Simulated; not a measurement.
# Na2O2Rh, PBE with spin-orbit coupling: a self-consistent calculation at fixed positions

Program: an electronic-structure code (development build), plane waves with its own PAW datasets. The cell is a known structure type with other elements put in, at an estimated volume. It was generated, and needn't be a real material.

## Input

Lengths are in Å, energies in eV and positions fractional. Keys for the starting density, mixing and convergence are left out.

```yaml
crystal:
  lattice:
    - [0.0, 3.21750778, 0.0]
    - [3.21750778, 0.0, 0.0]
    - [1.60875389, 1.60875389, -6.26909702]
  atoms:
    - { symbol: Na, position: [0.325, 0.325, 0.35] }
    - { symbol: Na, position: [0.675, 0.675, 0.65] }
    - { symbol: O, position: [0.148, 0.148, 0.704] }
    - { symbol: O, position: [0.852, 0.852, 0.296] }
    - { symbol: Rh, position: [0.0, 0.0, 0.0], spin: 1, spin_axis: [0.0, 1.0, 0.0] }
kpoints:
  mp_grid: { grid: [6, 6, 3], shift: [0.0, 0.0, 0.5] }
magnetization:
  noncollinear: true
  spin_orbit: true
scf:
  occupations: { method: fermi_dirac, width: 0.0104 }
hamiltonian:
  pseudopotentials: { kind: paw_fr }
  xc: pbe
basis:
  ecutwfc: 420
```

## Result

- Free energy: -10512.2411 eV per cell, -2102.4482 eV per atom (its zero depends on the PAW datasets)
- Energy extrapolated to zero smearing: -10512.2406 eV per cell
- Valence electrons: 47
- k-points at the start of the run: 56
- Spin: spinor wavefunctions
- Total spin moment of the cell: about (0.0, 2.1, 0.0) μB

Electrons near each atom are the smooth valence density's integral over a sphere (radii in Å: Na 1.40, O 0.95, Rh 1.40). The spheres may overlap, only waves up to 11 Å⁻¹ are summed, and the values aren't ionic charges. The spin moments are the program's own, under a smooth weight round each atom that overlaps its neighbours', so an atom can show some of a neighbour's spin and they needn't add up to the total.

| Atom | Electrons | Spin moment (x, y, z), μB |
|---|---|---|
| Na 1 | 8.63 | 0.00, 0.04, 0.00 |
| Na 2 | 8.63 | 0.00, 0.04, 0.00 |
| O 3 | 5.69 | 0.00, 0.46, 0.00 |
| O 4 | 5.69 | 0.00, 0.46, 0.00 |
| Rh 5 | 16.50 | 0.00, 1.14, 0.00 |

Long-wave Fourier components of the smooth valence density, as its integral over the cell times exp(-iG·r), in electrons:

| h k l | d, Å | Re | Im |
|---|---|---|---|
| 0 0 1 | 6.269 | 2.21 | 0.00 |
| 0 0 2 | 3.135 | -0.89 | 0.00 |
| 0 1 0 | 3.116 | 10.2 | 0.00 |
| 0 1 1 | 3.116 | 10.2 | 0.00 |
| 1 0 0 | 3.116 | 10.2 | 0.00 |
| 1 0 1 | 3.116 | 10.2 | 0.00 |
| 0 1 2 | 2.550 | 13.9 | 0.00 |
| 0 1 -1 | 2.550 | 13.9 | 0.00 |
| 1 0 2 | 2.550 | 13.9 | 0.00 |
| 1 0 -1 | 2.550 | 13.9 | 0.00 |
| 1 1 1 | 2.275 | 26.6 | 0.00 |
| 1 -1 0 | 2.275 | 26.6 | 0.00 |
| 1 1 0 | 2.139 | -1.20 | 0.00 |
| 1 1 2 | 2.139 | -1.20 | 0.00 |

This state isn't known to be the ground state.
